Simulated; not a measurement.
# N, r2SCAN: a self-consistent calculation at fixed positions

Program: an electronic-structure code (development build), plane waves with its own PAW datasets. The system is an isolated atom, molecule or cluster in a periodic box.

## Input

Lengths are in Å, energies in eV and positions fractional. Keys for the starting density, mixing and convergence are left out.

```yaml
crystal:
  lattice:
    - [11.87873, 0.0, 0.0]
    - [0.0, 8.877214, 0.0]
    - [0.0, 0.0, 9.053371]
  atoms:
    - { symbol: "N", position: [0.739397, 0.869915, 0.210029] }
kpoints:
  mp_grid: { grid: [1, 1, 1], shift: [0.0, 0.0, 0.0] }
magnetization:
  spin_polarized: false
scf:
  occupations: { method: fermi_dirac }
  lower_state_search: "off"
hamiltonian:
  pseudopotentials: { kind: paw }
  xc: r2scan
basis:
  ecutwfc: 500
```

## Result

- Free energy: -376.1282 eV per cell, -376.1282 eV per atom (its zero depends on the PAW datasets)
- Energy extrapolated to zero smearing: -375.9203 eV per cell
- Valence electrons: 5
- k-points at the start of the run: 1
- Spin: not polarised

Electrons near each atom are the smooth valence density's integral over a sphere (radii in Å: N 1.02). The spheres may overlap, only waves up to 11 Å⁻¹ are summed, and the values aren't ionic charges.

| Atom | Electrons |
|---|---|
| N 1 | 3.99 |

Long-wave Fourier components of the smooth valence density, as its integral over the cell times exp(-iG·r), in electrons:

| h k l | d, Å | Re | Im |
|---|---|---|---|
| 1 0 0 | 11.879 | -0.32 | 4.82 |
| 0 0 1 | 9.053 | 1.17 | -4.58 |
| 0 1 0 | 8.877 | 3.22 | 3.44 |
| 1 0 1 | 7.200 | 4.34 | 1.43 |
| 1 0 -1 | 7.200 | -4.50 | 0.84 |
| 1 1 0 | 7.111 | -3.53 | 2.89 |
| 1 -1 0 | 7.111 | 3.11 | 3.34 |
| 0 1 1 | 6.338 | 3.91 | -2.15 |
| 0 1 -1 | 6.338 | -2.39 | 3.76 |
| 2 0 0 | 5.939 | -4.35 | -0.58 |
| 1 1 1 | 5.592 | 1.82 | 3.92 |
| 1 1 -1 | 5.592 | -3.48 | -2.55 |
| 1 -1 1 | 5.592 | 3.79 | -2.07 |
| 1 -1 -1 | 5.592 | -2.33 | 3.64 |

This state isn't known to be the ground state.
